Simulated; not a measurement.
# Co2Sc5C8, r2SCAN: a self-consistent calculation at fixed positions

Program: an electronic-structure code (development build), plane waves with its own PAW datasets. The cell is a crystal's, with a point defect. It was generated, and needn't be a real material.

## Input

Lengths are in Å, energies in eV and positions fractional. Keys for the starting density, mixing and convergence are left out.

```yaml
crystal:
  lattice:
    - [5.438174, 0.131858, -0.003575]
    - [2.576354, -5.679312, 0.059001]
    - [1.358135, 0.087278, -5.446122]
  atoms:
    - { symbol: Co, position: [0.262689, 0.99926, 0.741978] }
    - { symbol: Co, position: [0.743117, 0.00129, 0.255952] }
    - { symbol: Sc, position: [0.746178, 0.991195, 0.7616] }
    - { symbol: Sc, position: [0.192033, 0.625485, 0.995317] }
    - { symbol: Sc, position: [0.803074, 0.378315, 0.996509] }
    - { symbol: Sc, position: [0.313052, 0.377807, 0.507137] }
    - { symbol: Sc, position: [0.685146, 0.623646, 0.505144] }
    - { symbol: C, position: [0.537551, 0.753463, 0.928024] }
    - { symbol: C, position: [0.708334, 0.749275, 0.080129] }
    - { symbol: C, position: [0.457623, 0.250297, 0.085488] }
    - { symbol: C, position: [0.289482, 0.24512, 0.91802] }
    - { symbol: C, position: [0.209609, 0.744634, 0.579734] }
    - { symbol: C, position: [0.03941, 0.755262, 0.41641] }
    - { symbol: C, position: [0.79186, 0.255819, 0.417804] }
    - { symbol: C, position: [0.958325, 0.255895, 0.573425] }
kpoints:
  mp_grid: { grid: [4, 3, 4], shift: [0.5, 0.5, 0.0] }
magnetization:
  spin_polarized: false
scf:
  occupations: { method: fermi_dirac }
  lower_state_search: "off"
hamiltonian:
  pseudopotentials: { kind: paw }
  xc: r2scan
basis:
  ecutwfc: 500
```

## Result

- Free energy: -22982.6120 eV per cell, -1532.1741 eV per atom (its zero depends on the PAW datasets)
- Energy extrapolated to zero smearing: -22982.5159 eV per cell
- Valence electrons: 121
- k-points at the start of the run: 24
- Spin: not polarised

Electrons near each atom are the smooth valence density's integral over a sphere (radii in Å: Co 1.39, Sc 1.40, C 1.06). The spheres may overlap, only waves up to 11 Å⁻¹ are summed, and the values aren't ionic charges.

| Atom | Electrons |
|---|---|
| Co 1 | 17.28 |
| Co 2 | 17.23 |
| Sc 3 | 10.08 |
| Sc 4 | 9.91 |
| Sc 5 | 9.95 |
| Sc 6 | 9.97 |
| Sc 7 | 9.99 |
| C 8 | 4.22 |
| C 9 | 4.22 |
| C 10 | 4.07 |
| C 11 | 4.09 |
| C 12 | 4.16 |
| C 13 | 4.09 |
| C 14 | 4.18 |
| C 15 | 4.16 |

Long-wave Fourier components of the smooth valence density, as its integral over the cell times exp(-iG·r), in electrons:

| h k l | d, Å | Re | Im |
|---|---|---|---|
| 0 1 0 | 5.739 | 14.0 | 0.67 |
| 0 0 1 | 5.444 | -0.69 | 9.62 |
| 1 0 0 | 4.870 | -2.90 | 8.57 |
| 1 1 0 | 4.715 | -1.58 | 8.22 |
| 1 0 1 | 4.138 | 23.9 | 0.03 |
| 1 1 1 | 3.999 | 23.9 | -0.70 |
| 0 1 -1 | 3.991 | 0.29 | -6.69 |
| 0 1 1 | 3.910 | -0.91 | 7.23 |
| 1 0 -1 | 3.272 | -24.3 | 1.44 |
| 1 1 -1 | 3.246 | -23.0 | 1.84 |
| 1 -1 0 | 3.161 | -1.40 | 6.39 |
| 1 2 0 | 3.036 | -2.88 | 6.72 |
| 1 -1 1 | 2.949 | 2.52 | 0.02 |
| 0 2 0 | 2.870 | 13.6 | 0.87 |

This state isn't known to be the ground state.
